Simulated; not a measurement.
# Te8Os4, PBE: a self-consistent calculation at fixed positions

Program: an electronic-structure code (development build), plane waves with its own PAW datasets. The cell is strained, with displaced atoms. It was generated, and needn't be a real material.

## Input

Lengths are in Å, energies in eV and positions fractional. Keys for the starting density, mixing and convergence are left out.

```yaml
crystal:
  lattice:
    - [6.310322, 0.112311, -0.151813]
    - [0.112311, 6.219262, 0.006741]
    - [-0.151813, 0.006741, 6.472286]
  atoms:
    - { symbol: Te, position: [0.375415, 0.382277, 0.390714] }
    - { symbol: Te, position: [0.092811, 0.606837, 0.88763] }
    - { symbol: Te, position: [0.865643, 0.115015, 0.617972] }
    - { symbol: Te, position: [0.613198, 0.860278, 0.121833] }
    - { symbol: Te, position: [0.603721, 0.619046, 0.611506] }
    - { symbol: Te, position: [0.876131, 0.359942, 0.109727] }
    - { symbol: Te, position: [0.120619, 0.880074, 0.394042] }
    - { symbol: Te, position: [0.352081, 0.130609, 0.886567] }
    - { symbol: Os, position: [0.972638, 0.019617, 0.988424] }
    - { symbol: Os, position: [0.478021, 0.988676, 0.519743] }
    - { symbol: Os, position: [0.494532, 0.516695, 0.974245] }
    - { symbol: Os, position: [0.98391, 0.501265, 0.485512] }
kpoints:
  mp_grid: { grid: [3, 3, 3], shift: [0.0, 0.5, 0.5] }
magnetization:
  spin_polarized: false
scf:
  occupations: { method: fermi_dirac }
  lower_state_search: "off"
hamiltonian:
  pseudopotentials: { kind: paw }
  xc: pbe
basis:
  ecutwfc: 420
```

## Result

- Free energy: -101374.7173 eV per cell, -8447.8931 eV per atom (its zero depends on the PAW datasets)
- Energy extrapolated to zero smearing: -101374.7135 eV per cell
- Valence electrons: 192
- k-points at the start of the run: 14
- Spin: not polarised

Electrons near each atom are the smooth valence density's integral over a sphere (radii in Å: Te 1.40, Os 1.40). The spheres may overlap, only waves up to 11 Å⁻¹ are summed, and the values aren't ionic charges.

| Atom | Electrons |
|---|---|
| Te 1 | 14.35 |
| Te 2 | 14.34 |
| Te 3 | 14.38 |
| Te 4 | 14.31 |
| Te 5 | 14.52 |
| Te 6 | 14.55 |
| Te 7 | 14.37 |
| Te 8 | 14.29 |
| Os 9 | 15.24 |
| Os 10 | 15.18 |
| Os 11 | 15.12 |
| Os 12 | 15.00 |

Long-wave Fourier components of the smooth valence density, as its integral over the cell times exp(-iG·r), in electrons:

| h k l | d, Å | Re | Im |
|---|---|---|---|
| 0 0 1 | 6.467 | -0.76 | 4.39 |
| 1 0 0 | 6.302 | 0.93 | 0.90 |
| 0 1 0 | 6.216 | -1.33 | -0.26 |
| 1 0 -1 | 4.625 | 2.90 | 4.76 |
| 1 1 0 | 4.507 | 0.37 | -6.33 |
| 0 1 1 | 4.489 | 0.15 | -2.28 |
| 0 1 -1 | 4.474 | -2.38 | -4.25 |
| 1 0 1 | 4.410 | 3.63 | 1.04 |
| 1 -1 0 | 4.348 | 2.58 | 5.15 |
| 1 1 -1 | 3.754 | 8.02 | -2.10 |
| 1 -1 -1 | 3.669 | 9.50 | 3.01 |
| 1 1 1 | 3.644 | 5.95 | 0.40 |
| 1 -1 1 | 3.551 | 10.9 | 8.40 |
| 0 0 2 | 3.233 | 50.5 | 3.67 |

This state isn't known to be the ground state.
